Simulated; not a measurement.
# Ni4Bi2La4, PBE: a self-consistent calculation at fixed positions

Program: an electronic-structure code (development build), plane waves with its own PAW datasets. The cell is a known structure type with other elements put in, then strained and with its atoms displaced. It was generated, and needn't be a real material.

## Input

Lengths are in Å, energies in eV and positions fractional. Keys for the starting density, mixing and convergence are left out.

```yaml
crystal:
  lattice:
    - [7.864374, 0.008903, -0.000385]
    - [0.008903, 7.719273, 0.039092]
    - [-0.00019, 0.01934, 3.848102]
  atoms:
    - { symbol: Ni, position: [0.385562, 0.87575, 0.978794] }
    - { symbol: Ni, position: [0.102281, 0.39287, 0.959279] }
    - { symbol: Ni, position: [0.63508, 0.133245, 0.053711] }
    - { symbol: Ni, position: [0.901352, 0.621907, 0.004788] }
    - { symbol: Bi, position: [0.012826, 0.997344, 0.979114] }
    - { symbol: Bi, position: [0.49596, 0.509697, 0.007208] }
    - { symbol: La, position: [0.18406, 0.661202, 0.477901] }
    - { symbol: La, position: [0.330667, 0.165248, 0.47154] }
    - { symbol: La, position: [0.811176, 0.328228, 0.488995] }
    - { symbol: La, position: [0.656323, 0.829581, 0.502707] }
kpoints:
  mp_grid: { grid: [3, 3, 5], shift: [0.5, 0.0, 0.5] }
magnetization:
  spin_polarized: false
scf:
  occupations: { method: fermi_dirac }
  lower_state_search: "off"
hamiltonian:
  pseudopotentials: { kind: paw }
  xc: pbe
basis:
  ecutwfc: 420
```

## Result

- Free energy: -73157.1714 eV per cell, -7315.7171 eV per atom (its zero depends on the PAW datasets)
- Energy extrapolated to zero smearing: -73157.0446 eV per cell
- Valence electrons: 146
- k-points at the start of the run: 23
- Spin: not polarised

Electrons near each atom are the smooth valence density's integral over a sphere (radii in Å: Ni 1.38, Bi 1.40, La 1.40). The spheres may overlap, only waves up to 11 Å⁻¹ are summed, and the values aren't ionic charges.

| Atom | Electrons |
|---|---|
| Ni 1 | 17.58 |
| Ni 2 | 17.56 |
| Ni 3 | 17.57 |
| Ni 4 | 17.53 |
| Bi 5 | 12.91 |
| Bi 6 | 12.97 |
| La 7 | 8.31 |
| La 8 | 8.26 |
| La 9 | 8.32 |
| La 10 | 8.29 |

Long-wave Fourier components of the smooth valence density, as its integral over the cell times exp(-iG·r), in electrons:

| h k l | d, Å | Re | Im |
|---|---|---|---|
| 1 0 0 | 7.864 | 0.97 | -0.45 |
| 0 1 0 | 7.719 | -2.24 | 1.42 |
| 1 1 0 | 5.515 | -14.0 | 0.19 |
| 1 -1 0 | 5.503 | -24.0 | 1.30 |
| 2 0 0 | 3.932 | 15.9 | -2.03 |
| 0 2 0 | 3.860 | 10.9 | -1.76 |
| 0 0 1 | 3.848 | 56.0 | -0.92 |
| 2 1 0 | 3.507 | -30.5 | 5.01 |
| 2 -1 0 | 3.501 | 19.8 | -5.21 |
| 1 2 0 | 3.468 | 26.7 | -5.43 |
| 1 -2 0 | 3.462 | -17.3 | -3.59 |
| 0 1 1 | 3.458 | -4.94 | -0.72 |
| 1 0 -1 | 3.457 | -1.92 | -5.99 |
| 1 0 1 | 3.456 | 10.7 | 5.84 |

This state isn't known to be the ground state.
